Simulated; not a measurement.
# KRh2S2, HSE06: a self-consistent calculation at fixed positions

Program: an electronic-structure code (development build), plane waves with its own PAW datasets. The cell is a known structure type with other elements put in, at an estimated volume. It was generated, and needn't be a real material.

## Input

Lengths are in Å, energies in eV and positions fractional. Keys for the starting density, mixing and convergence are left out.

```yaml
crystal:
  lattice:
    - [0.0, 3.81207, 0.0]
    - [3.81207, 0.0, 0.0]
    - [1.906035, 1.906035, -6.540017]
  atoms:
    - { symbol: K, position: [0.0, 0.0, 0.0] }
    - { symbol: Rh, position: [0.75, 0.25, 0.5], spin: 1.0 }
    - { symbol: Rh, position: [0.25, 0.75, 0.5], spin: 1.0 }
    - { symbol: S, position: [0.35429, 0.35429, 0.29142] }
    - { symbol: S, position: [0.64571, 0.64571, 0.70858] }
kpoints:
  mp_grid: { grid: [3, 3, 2], shift: [0, 0, 0] }
magnetization:
  spin_polarized: true
scf:
  occupations: { method: fermi_dirac }
hamiltonian:
  pseudopotentials: { kind: paw }
  xc: hse06
basis:
  ecutwfc: 420
```

## Result

The hybrid ran on the mesh above. Its free energy and density were then corrected to a 5×5×3 mesh, by adding the change that a PBE run showed between the two meshes.

- Free energy: -16155.9748 eV per cell, -3231.1950 eV per atom (its zero depends on the PAW datasets)
- Valence electrons: 55
- k-points at the start of the run: 8
- Spin: collinear, with every site's spin moment under 0.01 μB

Electrons near each atom are the smooth valence density's integral over a sphere (radii in Å: K 1.40, Rh 1.40, S 1.32). The spheres may overlap, only waves up to 11 Å⁻¹ are summed, and the values aren't ionic charges.

| Atom | Electrons |
|---|---|
| K 1 | 7.85 |
| Rh 2 | 16.64 |
| Rh 3 | 16.64 |
| S 4 | 5.62 |
| S 5 | 5.62 |

Long-wave Fourier components of the smooth valence density, as its integral over the cell times exp(-iG·r), in electrons:

| h k l | d, Å | Re | Im |
|---|---|---|---|
| 0 0 1 | 6.540 | -25.5 | 0.00 |
| 0 1 0 | 3.660 | 1.67 | 0.00 |
| 0 1 1 | 3.660 | 1.67 | 0.00 |
| 1 0 0 | 3.660 | 1.67 | 0.00 |
| 1 0 1 | 3.660 | 1.67 | 0.00 |
| 0 0 2 | 3.270 | 23.1 | 0.00 |
| 0 1 2 | 2.870 | 9.10 | 0.00 |
| 0 1 -1 | 2.870 | 9.10 | 0.00 |
| 1 0 2 | 2.870 | 9.10 | 0.00 |
| 1 0 -1 | 2.870 | 9.10 | 0.00 |
| 1 1 1 | 2.696 | -10.6 | 0.00 |
| 1 -1 0 | 2.696 | -10.6 | 0.00 |
| 1 1 0 | 2.492 | 21.2 | 0.00 |
| 1 1 2 | 2.492 | 21.2 | 0.00 |

This state isn't known to be the ground state.
